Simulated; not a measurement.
# S2PtCs2, a composed functional: a self-consistent calculation at fixed positions

Program: an electronic-structure code (development build), plane waves with its own PAW datasets. The cell is disordered. It was generated, and needn't be a real material.

## Input

Lengths are in Å, energies in eV and positions fractional. Keys for the starting density, mixing and convergence are left out.

```yaml
crystal:
  lattice:
    - [5.949285, 0.497398, 0.038498]
    - [0.384634, 4.093078, 0.36944]
    - [-0.637648, -0.413244, 5.894567]
  atoms:
    - { symbol: S, position: [0.689643, 0.253737, 0.945968] }
    - { symbol: S, position: [0.413696, 0.493369, 0.678165] }
    - { symbol: Pt, position: [0.243279, 0.033361, 0.764865] }
    - { symbol: Cs, position: [0.232089, 0.526803, 0.170228] }
    - { symbol: Cs, position: [0.76689, 0.011171, 0.477484] }
kpoints:
  mp_grid: { grid: [3, 5, 3], shift: [0.0, 0.0, 0.0] }
magnetization:
  spin_polarized: false
scf:
  occupations: { method: fermi_dirac, width: 0.0331 }
  lower_state_search: "off"
hamiltonian:
  pseudopotentials: { kind: paw }
  xc: { exchange: { b88: 0.66, pbe: 0.34 }, correlation: pbe }
basis:
  ecutwfc: 420
```

## Result

- Free energy: -25731.3006 eV per cell, -5146.2601 eV per atom (its zero depends on the PAW datasets)
- Energy extrapolated to zero smearing: -25731.3006 eV per cell
- Valence electrons: 48
- k-points at the start of the run: 23
- Spin: not polarised

Electrons near each atom are the smooth valence density's integral over a sphere (radii in Å: S 1.32, Pt 1.40, Cs 1.40). The spheres may overlap, only waves up to 11 Å⁻¹ are summed, and the values aren't ionic charges.

| Atom | Electrons |
|---|---|
| S 1 | 5.27 |
| S 2 | 5.49 |
| Pt 3 | 17.01 |
| Cs 4 | 6.75 |
| Cs 5 | 6.76 |

Long-wave Fourier components of the smooth valence density, as its integral over the cell times exp(-iG·r), in electrons:

| h k l | d, Å | Re | Im |
|---|---|---|---|
| 0 0 1 | 5.907 | 0.73 | 15.1 |
| 1 0 0 | 5.841 | -3.87 | -13.5 |
| 1 0 -1 | 4.402 | -11.0 | -0.71 |
| 0 1 0 | 4.061 | 9.53 | -6.39 |
| 1 0 1 | 3.943 | 10.3 | -6.81 |
| 1 1 0 | 3.654 | 4.89 | -1.23 |
| 0 1 1 | 3.393 | 1.04 | 9.24 |
| 0 1 -1 | 3.302 | -6.97 | -14.0 |
| 1 1 -1 | 3.168 | -12.2 | -3.31 |
| 1 -1 0 | 3.087 | 1.83 | -4.44 |
| 1 1 1 | 3.050 | 13.2 | -1.62 |
| 0 0 2 | 2.954 | -8.69 | -0.03 |
| 2 0 0 | 2.921 | -16.8 | -0.57 |
| 1 -1 -1 | 2.831 | -15.0 | -7.91 |

This state isn't known to be the ground state.
